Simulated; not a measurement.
# ThPd2Ge2, a composed functional: a self-consistent calculation at fixed positions

Program: an electronic-structure code (development build), plane waves with its own PAW datasets. The cell matches entry 1539345 of the Crystallography Open Database, at 0.965 times its volume per atom.

## Input

Lengths are in Å, energies in eV and positions fractional. Keys for the starting density, mixing and convergence are left out.

```yaml
crystal:
  lattice:
    - [-2.12195311, 2.12195311, 4.99190088]
    - [2.12195311, -2.12195311, 4.99190088]
    - [2.12195311, 2.12195311, -4.99190088]
  atoms:
    - { symbol: Th, position: [0.0, 0.0, 0.0] }
    - { symbol: Pd, position: [0.75, 0.25, 0.5] }
    - { symbol: Pd, position: [0.25, 0.75, 0.5] }
    - { symbol: Ge, position: [0.375, 0.375, 0.0] }
    - { symbol: Ge, position: [0.625, 0.625, 0.0] }
kpoints:
  mp_grid: { grid: [5, 5, 6], shift: [0.0, 0.0, 0.5] }
magnetization:
  spin_polarized: false
scf:
  occupations: { method: fermi_dirac }
  lower_state_search: "off"
hamiltonian:
  pseudopotentials: { kind: paw }
  xc:
    exchange: { pbe: { weight: 1.0, kappa: 0.474, mu: 0.208 } }
    correlation: lyp
basis:
  ecutwfc: 420
```

## Result

- Free energy: -35644.9363 eV per cell, -7128.9873 eV per atom (its zero depends on the PAW datasets)
- Energy extrapolated to zero smearing: -35644.8991 eV per cell
- Valence electrons: 76
- k-points at the start of the run: 45
- Spin: not polarised

Electrons near each atom are the smooth valence density's integral over a sphere (radii in Å: Th 1.40, Pd 1.40, Ge 1.40). The spheres may overlap, only waves up to 11 Å⁻¹ are summed, and the values aren't ionic charges.

| Atom | Electrons |
|---|---|
| Th 1 | 8.49 |
| Pd 2 | 17.68 |
| Pd 3 | 17.68 |
| Ge 4 | 13.45 |
| Ge 5 | 13.45 |

Long-wave Fourier components of the smooth valence density, as its integral over the cell times exp(-iG·r), in electrons:

| h k l | d, Å | Re | Im |
|---|---|---|---|
| 1 1 -1 | 4.992 | -22.8 | 0.00 |
| 0 1 0 | 3.906 | -9.76 | 0.00 |
| 0 1 -1 | 3.906 | -9.76 | 0.00 |
| 1 0 0 | 3.906 | -9.76 | 0.00 |
| 1 0 -1 | 3.906 | -9.76 | 0.00 |
| 0 0 1 | 3.001 | -0.23 | 0.00 |
| 1 -1 0 | 3.001 | -0.23 | 0.00 |
| 1 2 -2 | 2.619 | 15.4 | 0.00 |
| 1 2 -1 | 2.619 | 15.4 | 0.00 |
| 2 1 -2 | 2.619 | 15.4 | 0.00 |
| 2 1 -1 | 2.619 | 15.4 | 0.00 |
| 0 2 -1 | 2.572 | 22.9 | 0.00 |
| 1 1 0 | 2.572 | 22.9 | 0.00 |
| 1 1 -2 | 2.572 | 22.9 | 0.00 |

This state isn't known to be the ground state.
